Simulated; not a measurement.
# Li2CaF8Hf, PBE: a self-consistent calculation at fixed positions

Program: an electronic-structure code (development build), plane waves with its own PAW datasets. The cell is disordered. It was generated, and needn't be a real material.

## Input

Lengths are in Å, energies in eV and positions fractional. Keys for the starting density, mixing and convergence are left out.

```yaml
crystal:
  lattice:
    - [6.045822, 0.397496, -0.612752]
    - [-0.657472, 3.833738, -0.322427]
    - [-0.686469, 0.643396, 6.0866]
  atoms:
    - { symbol: Li, position: [0.009591, 0.549519, 0.560658] }
    - { symbol: Ca, position: [0.833565, 0.003143, 0.847042] }
    - { symbol: F, position: [0.105883, 0.518376, 0.956678] }
    - { symbol: F, position: [0.337586, 0.43288, 0.861786] }
    - { symbol: F, position: [0.851973, 0.945129, 0.344342] }
    - { symbol: F, position: [0.271285, 0.870305, 0.898423] }
    - { symbol: F, position: [0.694647, 0.21475, 0.44364] }
    - { symbol: F, position: [0.953288, 0.624945, 0.201205] }
    - { symbol: F, position: [0.701053, 0.215893, 0.169584] }
    - { symbol: F, position: [0.435026, 0.670476, 0.620404] }
    - { symbol: Hf, position: [0.247448, 0.130037, 0.311666] }
    - { symbol: Li, position: [0.544857, 0.690108, 0.150195] }
kpoints:
  mp_grid: { grid: [3, 5, 3], shift: [0.0, 0.5, 0.5] }
magnetization:
  spin_polarized: false
scf:
  occupations: { method: fermi_dirac }
  lower_state_search: "off"
hamiltonian:
  pseudopotentials: { kind: paw }
  xc: pbe
basis:
  ecutwfc: 420
```

## Result

- Free energy: -24401.2309 eV per cell, -2033.4359 eV per atom (its zero depends on the PAW datasets)
- Energy extrapolated to zero smearing: -24401.1169 eV per cell
- Valence electrons: 98
- k-points at the start of the run: 23
- Spin: not polarised

Electrons near each atom are the smooth valence density's integral over a sphere (radii in Å: Li 1.40, Ca 1.40, F 0.96, Hf 1.40). The spheres may overlap, only waves up to 11 Å⁻¹ are summed, and the values aren't ionic charges.

| Atom | Electrons |
|---|---|
| Li 1 | 2.70 |
| Ca 2 | 8.32 |
| F 3 | 6.73 |
| F 4 | 6.66 |
| F 5 | 6.76 |
| F 6 | 6.67 |
| F 7 | 6.74 |
| F 8 | 6.69 |
| F 9 | 6.79 |
| F 10 | 6.60 |
| Hf 11 | 23.41 |
| Li 12 | 2.88 |

Long-wave Fourier components of the smooth valence density, as its integral over the cell times exp(-iG·r), in electrons:

| h k l | d, Å | Re | Im |
|---|---|---|---|
| 0 0 1 | 6.029 | 1.72 | -20.1 |
| 1 0 0 | 5.939 | 5.13 | -14.3 |
| 1 0 -1 | 4.732 | 6.05 | 3.71 |
| 0 1 0 | 3.885 | 11.2 | -9.60 |
| 1 0 1 | 3.861 | 5.87 | -10.4 |
| 1 -1 0 | 3.392 | 2.10 | -0.66 |
| 0 1 1 | 3.297 | -24.8 | -6.97 |
| 0 1 -1 | 3.235 | 8.04 | 20.2 |
| 1 -1 -1 | 3.140 | 14.2 | 9.97 |
| 1 1 0 | 3.127 | -0.23 | 6.78 |
| 0 0 2 | 3.014 | -12.9 | 23.1 |
| 2 0 0 | 2.970 | -24.7 | 9.56 |
| 1 0 -2 | 2.936 | -16.9 | -2.20 |
| 2 0 -1 | 2.905 | 8.64 | -14.3 |

This state isn't known to be the ground state.
